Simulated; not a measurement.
# Sr2Bi4H8, PBE: a self-consistent calculation at fixed positions

Program: an electronic-structure code (development build), plane waves with its own PAW datasets. The cell is a known structure type with other elements put in, then strained and with its atoms displaced. It was generated, and needn't be a real material.

## Input

Lengths are in Å, energies in eV and positions fractional. Keys for the starting density, mixing and convergence are left out.

```yaml
crystal:
  lattice:
    - [-0.006069, 6.575896, 0.001051]
    - [6.596466, -0.006069, -0.039594]
    - [3.334821, 3.283861, -6.642869]
  atoms:
    - { symbol: Sr, position: [0.999406, 0.995916, 0.997198] }
    - { symbol: Sr, position: [0.746417, 0.257572, 0.49959] }
    - { symbol: Bi, position: [0.242045, 0.245617, 0.520657] }
    - { symbol: Bi, position: [0.99497, 0.500047, 0.012243] }
    - { symbol: Bi, position: [0.511362, 0.00748, 0.981798] }
    - { symbol: Bi, position: [0.755743, 0.755365, 0.479972] }
    - { symbol: H, position: [0.857148, 0.702367, 0.604118] }
    - { symbol: H, position: [0.454285, 0.796197, 0.098481] }
    - { symbol: H, position: [0.534875, 0.697339, 0.594917] }
    - { symbol: H, position: [0.4478, 0.108692, 0.099162] }
    - { symbol: H, position: [0.882499, 0.551682, 0.900706] }
    - { symbol: H, position: [0.300702, 0.142795, 0.40316] }
    - { symbol: H, position: [0.200309, 0.544677, 0.901213] }
    - { symbol: H, position: [0.304875, 0.46813, 0.391831] }
kpoints:
  mp_grid: { grid: [3, 3, 3], shift: [0.5, 0.5, 0.5] }
magnetization:
  spin_polarized: false
scf:
  occupations: { method: fermi_dirac }
  lower_state_search: "off"
hamiltonian:
  pseudopotentials: { kind: paw }
  xc: pbe
basis:
  ecutwfc: 420
```

## Result

- Free energy: -56775.9999 eV per cell, -4055.4286 eV per atom (its zero depends on the PAW datasets)
- Energy extrapolated to zero smearing: -56775.9999 eV per cell
- Valence electrons: 88
- k-points at the start of the run: 14
- Spin: not polarised

Electrons near each atom are the smooth valence density's integral over a sphere (radii in Å: Sr 1.40, Bi 1.40, H 0.66). The spheres may overlap, only waves up to 11 Å⁻¹ are summed, and the values aren't ionic charges.

| Atom | Electrons |
|---|---|
| Sr 1 | 8.08 |
| Sr 2 | 8.08 |
| Bi 3 | 13.90 |
| Bi 4 | 14.00 |
| Bi 5 | 13.99 |
| Bi 6 | 13.89 |
| H 7 | 0.96 |
| H 8 | 1.11 |
| H 9 | 1.02 |
| H 10 | 1.02 |
| H 11 | 1.00 |
| H 12 | 1.00 |
| H 13 | 1.18 |
| H 14 | 0.99 |

Long-wave Fourier components of the smooth valence density, as its integral over the cell times exp(-iG·r), in electrons:

| h k l | d, Å | Re | Im |
|---|---|---|---|
| 0 0 1 | 6.623 | 0.12 | 0.63 |
| 0 1 1 | 5.933 | 9.09 | 8.39 |
| 1 0 0 | 5.891 | 7.14 | 7.63 |
| 1 0 1 | 5.889 | 8.59 | -7.08 |
| 0 1 0 | 5.877 | 6.63 | -6.62 |
| 1 -1 0 | 4.661 | 0.03 | -0.52 |
| 1 1 1 | 4.653 | -0.17 | 1.03 |
| 1 -1 -1 | 3.828 | -30.4 | 0.15 |
| 1 1 2 | 3.822 | -30.2 | 0.27 |
| 1 -1 1 | 3.796 | -30.3 | -0.24 |
| 1 1 0 | 3.792 | -30.4 | 0.78 |
| 0 1 2 | 3.690 | 2.52 | -3.49 |
| 1 0 -1 | 3.666 | 4.09 | -4.33 |
| 1 0 2 | 3.665 | 2.78 | 4.58 |

This state isn't known to be the ground state.
